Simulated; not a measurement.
# Se2KCr, HSE06: a self-consistent calculation at fixed positions

Program: an electronic-structure code (development build), plane waves with its own PAW datasets. The cell is a known structure type with other elements put in, then strained and with its atoms displaced. It was generated, and needn't be a real material.

## Input

Lengths are in Å, energies in eV and positions fractional. Keys for the starting density, mixing and convergence are left out.

```yaml
crystal:
  lattice:
    - [3.921447, 0.005333, -0.035053]
    - [-1.956105, 3.429239, 0.031162]
    - [-2.024329, 1.170564, 7.320367]
  atoms:
    - { symbol: Se, position: [0.166545, 0.674914, 0.783518] }
    - { symbol: Se, position: [0.671254, 0.278531, 0.207887] }
    - { symbol: K, position: [0.486313, 0.494732, 0.496688] }
    - { symbol: Cr, position: [0.019155, 0.017099, 0.961658], spin: 3.0 }
kpoints:
  mp_grid: { grid: [5, 5, 3], shift: [0, 0, 0] }
magnetization:
  spin_polarized: true
scf:
  occupations: { method: fermi_dirac, width: 0.0232 }
hamiltonian:
  pseudopotentials: { kind: paw }
  xc: hse06
basis:
  ecutwfc: 420
```

## Result

- Free energy: -15859.4559 eV per cell, -3964.8640 eV per atom (its zero depends on the PAW datasets)
- Energy extrapolated to zero smearing: -15859.4559 eV per cell
- Valence electrons: 55
- k-points at the start of the run: 38
- Spin: collinear
- Total spin moment of the cell: about 3.0 μB

Electrons near each atom are the smooth valence density's integral over a sphere (radii in Å: Se 1.40, K 1.40, Cr 1.40). The spheres may overlap, only waves up to 11 Å⁻¹ are summed, and the values aren't ionic charges. The spin moments are the program's own, from other spheres that don't overlap.

| Atom | Electrons | Spin moment, μB |
|---|---|---|
| Se 1 | 15.16 | -0.14 |
| Se 2 | 14.97 | -0.25 |
| K 3 | 7.93 | -0.01 |
| Cr 4 | 12.87 | 3.16 |

Long-wave Fourier components of the smooth valence density, as its integral over the cell times exp(-iG·r), in electrons:

| h k l | d, Å | Re | Im |
|---|---|---|---|
| 0 0 1 | 7.297 | 11.6 | 3.02 |
| 0 0 2 | 3.649 | -6.76 | 3.85 |
| 0 1 0 | 3.386 | -3.15 | -2.31 |
| 1 -1 -1 | 3.370 | 5.63 | -2.07 |
| 1 0 0 | 3.362 | 4.58 | -1.51 |
| 0 1 1 | 3.282 | -7.52 | -2.40 |
| 1 0 -1 | 3.265 | -5.21 | -13.5 |
| 1 -1 0 | 3.230 | -5.26 | -7.60 |
| 1 -1 -2 | 2.914 | 33.0 | 2.11 |
| 0 1 -1 | 2.897 | 31.3 | -0.89 |
| 1 0 1 | 2.878 | 31.6 | 12.2 |
| 0 1 2 | 2.712 | 0.58 | 2.21 |
| 1 0 -2 | 2.705 | -6.03 | -9.38 |
| 1 -1 1 | 2.661 | -5.74 | -2.43 |

This state isn't known to be the ground state.
